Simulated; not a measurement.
# Rh2CoBGd, r2SCAN: a self-consistent calculation at fixed positions

Program: an electronic-structure code (development build), plane waves with its own PAW datasets. The cell is a crystal's, with a point defect. It was generated, and needn't be a real material.

## Input

Lengths are in Å, energies in eV and positions fractional. Keys for the starting density, mixing and convergence are left out.

```yaml
crystal:
  lattice:
    - [4.201801, 0.00335, -0.003404]
    - [0.00335, 4.210211, -0.003218]
    - [-0.003404, -0.003218, 4.202681]
  atoms:
    - { symbol: Rh, position: [0.990102, 0.503251, 0.491913] }
    - { symbol: Co, position: [0.566476, 0.979856, 0.461779] }
    - { symbol: Rh, position: [0.514634, 0.475992, 0.986449] }
    - { symbol: B, position: [0.494536, 0.476405, 0.463353] }
    - { symbol: Gd, position: [0.008425, 0.026551, 0.004829] }
kpoints:
  mp_grid: { grid: [4, 4, 4], shift: [0.0, 0.0, 0.0] }
magnetization:
  spin_polarized: false
scf:
  occupations: { method: fermi_dirac }
  lower_state_search: standard
hamiltonian:
  pseudopotentials: { kind: paw }
  xc: r2scan
basis:
  ecutwfc: 500
```

## Result

- Free energy: -27458.6085 eV per cell, -5491.7217 eV per atom (its zero depends on the PAW datasets)
- Energy extrapolated to zero smearing: -27458.4394 eV per cell
- Valence electrons: 72
- k-points at the start of the run: 36
- Spin: not polarised

Electrons near each atom are the smooth valence density's integral over a sphere (radii in Å: Rh 1.40, Co 1.39, B 1.15, Gd 1.40). The spheres may overlap, only waves up to 11 Å⁻¹ are summed, and the values aren't ionic charges.

| Atom | Electrons |
|---|---|
| Rh 1 | 16.47 |
| Co 2 | 16.77 |
| Rh 3 | 16.48 |
| B 4 | 3.22 |
| Gd 5 | 15.94 |

Long-wave Fourier components of the smooth valence density, as its integral over the cell times exp(-iG·r), in electrons:

| h k l | d, Å | Re | Im |
|---|---|---|---|
| 0 1 0 | 4.210 | -1.04 | -2.42 |
| 0 0 1 | 4.203 | -2.75 | -3.87 |
| 1 0 0 | 4.202 | -1.93 | 7.17 |
| 0 1 -1 | 2.977 | -0.86 | -1.58 |
| 1 1 0 | 2.977 | -0.59 | 1.78 |
| 1 0 -1 | 2.974 | 0.52 | -6.45 |
| 0 1 1 | 2.972 | -0.02 | -8.22 |
| 1 -1 0 | 2.972 | 0.62 | 4.12 |
| 1 0 1 | 2.969 | 2.81 | -3.85 |
| 1 1 -1 | 2.432 | 34.4 | -7.48 |
| 1 -1 -1 | 2.426 | 32.2 | -8.84 |
| 1 1 1 | 2.426 | 35.7 | -0.98 |
| 1 -1 1 | 2.426 | 35.3 | -2.96 |
| 0 2 0 | 2.105 | 30.9 | 2.21 |

This state isn't known to be the ground state.
